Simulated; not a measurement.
# I2O6Li2Sb, r2SCAN: a self-consistent calculation at fixed positions

Program: an electronic-structure code (development build), plane waves with its own PAW datasets. The cell is a crystal's, with a point defect. It was generated, and needn't be a real material.

## Input

Lengths are in Å, energies in eV and positions fractional. Keys for the starting density, mixing and convergence are left out.

```yaml
crystal:
  lattice:
    - [2.848889, 4.996426, -0.030428]
    - [-3.051668, 5.1135, -0.106336]
    - [0.071658, -0.074541, 5.326792]
  atoms:
    - { symbol: I, position: [0.31011, 0.351835, 0.239267] }
    - { symbol: I, position: [0.667622, 0.650296, 0.729869] }
    - { symbol: O, position: [0.361901, 0.622292, 0.010886] }
    - { symbol: O, position: [0.369228, 0.984355, 0.512107] }
    - { symbol: O, position: [0.023814, 0.358471, 0.971783] }
    - { symbol: O, position: [0.675514, 0.300429, 0.511919] }
    - { symbol: O, position: [0.703451, 0.992805, 0.022286] }
    - { symbol: O, position: [0.972069, 0.659141, 0.510999] }
    - { symbol: Li, position: [0.976585, 0.079959, 0.275471] }
    - { symbol: Li, position: [0.990432, 0.991165, 0.759419] }
    - { symbol: Sb, position: [0.679852, 0.792206, 0.285408] }
kpoints:
  mp_grid: { grid: [4, 4, 4], shift: [0.5, 0.5, 0.5] }
magnetization:
  spin_polarized: false
scf:
  occupations: { method: fermi_dirac }
  lower_state_search: "off"
hamiltonian:
  pseudopotentials: { kind: paw }
  xc: r2scan
basis:
  ecutwfc: 500
```

## Result

- Free energy: -25362.7781 eV per cell, -2305.7071 eV per atom (its zero depends on the PAW datasets)
- Energy extrapolated to zero smearing: -25362.7172 eV per cell
- Valence electrons: 91
- k-points at the start of the run: 32
- Spin: not polarised

Electrons near each atom are the smooth valence density's integral over a sphere (radii in Å: I 1.40, O 0.95, Li 1.40, Sb 1.40). The spheres may overlap, only waves up to 11 Å⁻¹ are summed, and the values aren't ionic charges.

| Atom | Electrons |
|---|---|
| I 1 | 14.91 |
| I 2 | 15.03 |
| O 3 | 5.49 |
| O 4 | 5.67 |
| O 5 | 5.53 |
| O 6 | 5.51 |
| O 7 | 5.67 |
| O 8 | 5.75 |
| Li 9 | 2.78 |
| Li 10 | 2.55 |
| Sb 11 | 13.85 |

Long-wave Fourier components of the smooth valence density, as its integral over the cell times exp(-iG·r), in electrons:

| h k l | d, Å | Re | Im |
|---|---|---|---|
| 0 0 1 | 5.324 | -3.76 | -10.8 |
| 0 1 0 | 5.181 | -9.91 | 10.3 |
| 1 1 0 | 5.051 | -21.9 | -0.96 |
| 1 0 0 | 5.007 | -12.8 | 12.5 |
| 0 1 -1 | 3.782 | 6.32 | -0.77 |
| 1 1 -1 | 3.714 | -15.3 | -6.32 |
| 1 0 1 | 3.663 | -8.76 | -1.41 |
| 0 1 1 | 3.648 | -11.6 | -6.73 |
| 1 0 -1 | 3.632 | 13.0 | -9.44 |
| 1 1 1 | 3.616 | 21.6 | 14.0 |
| 1 2 0 | 2.975 | 12.2 | -9.80 |
| 1 -1 0 | 2.948 | 17.3 | 10.5 |
| 2 1 0 | 2.876 | 11.3 | -2.39 |
| 0 0 2 | 2.662 | -4.03 | -1.33 |

This state isn't known to be the ground state.
